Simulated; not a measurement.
# F6CdPt, PBE: a self-consistent calculation at fixed positions

Program: an electronic-structure code (development build), plane waves with its own PAW datasets. The cell is strained, with displaced atoms. It was generated, and needn't be a real material.

## Input

Lengths are in Å, energies in eV and positions fractional. Keys for the starting density, mixing and convergence are left out.

```yaml
crystal:
  lattice:
    - [5.141415, -0.006122, 0.005402]
    - [-2.576009, 4.447656, 0.001763]
    - [-2.56733, 1.489502, 4.884821]
  atoms:
    - { symbol: F, position: [0.24326, 0.081589, 0.788849] }
    - { symbol: F, position: [0.921527, 0.379631, 0.791412] }
    - { symbol: F, position: [0.62309, 0.746684, 0.781524] }
    - { symbol: F, position: [0.750183, 0.916462, 0.212131] }
    - { symbol: F, position: [0.077508, 0.639365, 0.20673] }
    - { symbol: F, position: [0.379162, 0.261521, 0.21378] }
    - { symbol: Cd, position: [0.493988, 0.493259, 0.492625] }
    - { symbol: Pt, position: [0.01054, 0.005728, 0.997846] }
kpoints:
  mp_grid: { grid: [4, 4, 4], shift: [0.0, 0.0, 0.5] }
magnetization:
  spin_polarized: false
scf:
  occupations: { method: gaussian, width: 0.0922 }
  lower_state_search: "off"
hamiltonian:
  pseudopotentials: { kind: paw }
  xc: pbe
basis:
  ecutwfc: 420
```

## Result

- Free energy: -25623.9028 eV per cell, -3202.9878 eV per atom (its zero depends on the PAW datasets)
- Energy extrapolated to zero smearing: -25623.9028 eV per cell
- Valence electrons: 80
- k-points at the start of the run: 32
- Spin: not polarised

Electrons near each atom are the smooth valence density's integral over a sphere (radii in Å: F 0.96, Cd 1.40, Pt 1.40). The spheres may overlap, only waves up to 11 Å⁻¹ are summed, and the values aren't ionic charges.

| Atom | Electrons |
|---|---|
| F 1 | 6.77 |
| F 2 | 6.74 |
| F 3 | 6.70 |
| F 4 | 6.71 |
| F 5 | 6.79 |
| F 6 | 6.74 |
| Cd 7 | 18.61 |
| Pt 8 | 17.95 |

Long-wave Fourier components of the smooth valence density, as the integral over the cell of the density times exp(-iG·r), in electrons:

| h k l | d, Å | Re | Im |
|---|---|---|---|
| 0 0 1 | 4.886 | 6.77 | -0.52 |
| 1 -1 -1 | 4.262 | -0.38 | 0.18 |
| 1 0 0 | 4.258 | -0.28 | -1.34 |
| 0 1 0 | 4.251 | -0.84 | -0.55 |
| 1 -1 0 | 3.808 | 31.3 | -0.89 |
| 0 1 1 | 3.804 | 30.4 | 0.85 |
| 1 0 -1 | 3.796 | 30.6 | -1.56 |
| 1 0 1 | 2.832 | 22.1 | 0.66 |
| 1 -1 -2 | 2.829 | 20.1 | -1.45 |
| 0 1 -1 | 2.825 | 20.8 | -0.38 |
| 2 -1 -1 | 2.571 | 7.86 | -1.67 |
| 1 -2 -1 | 2.570 | 4.96 | -2.29 |
| 1 1 0 | 2.565 | 7.25 | 0.28 |
| 1 -1 1 | 2.450 | -4.19 | -1.06 |

This state isn't known to be the ground state.
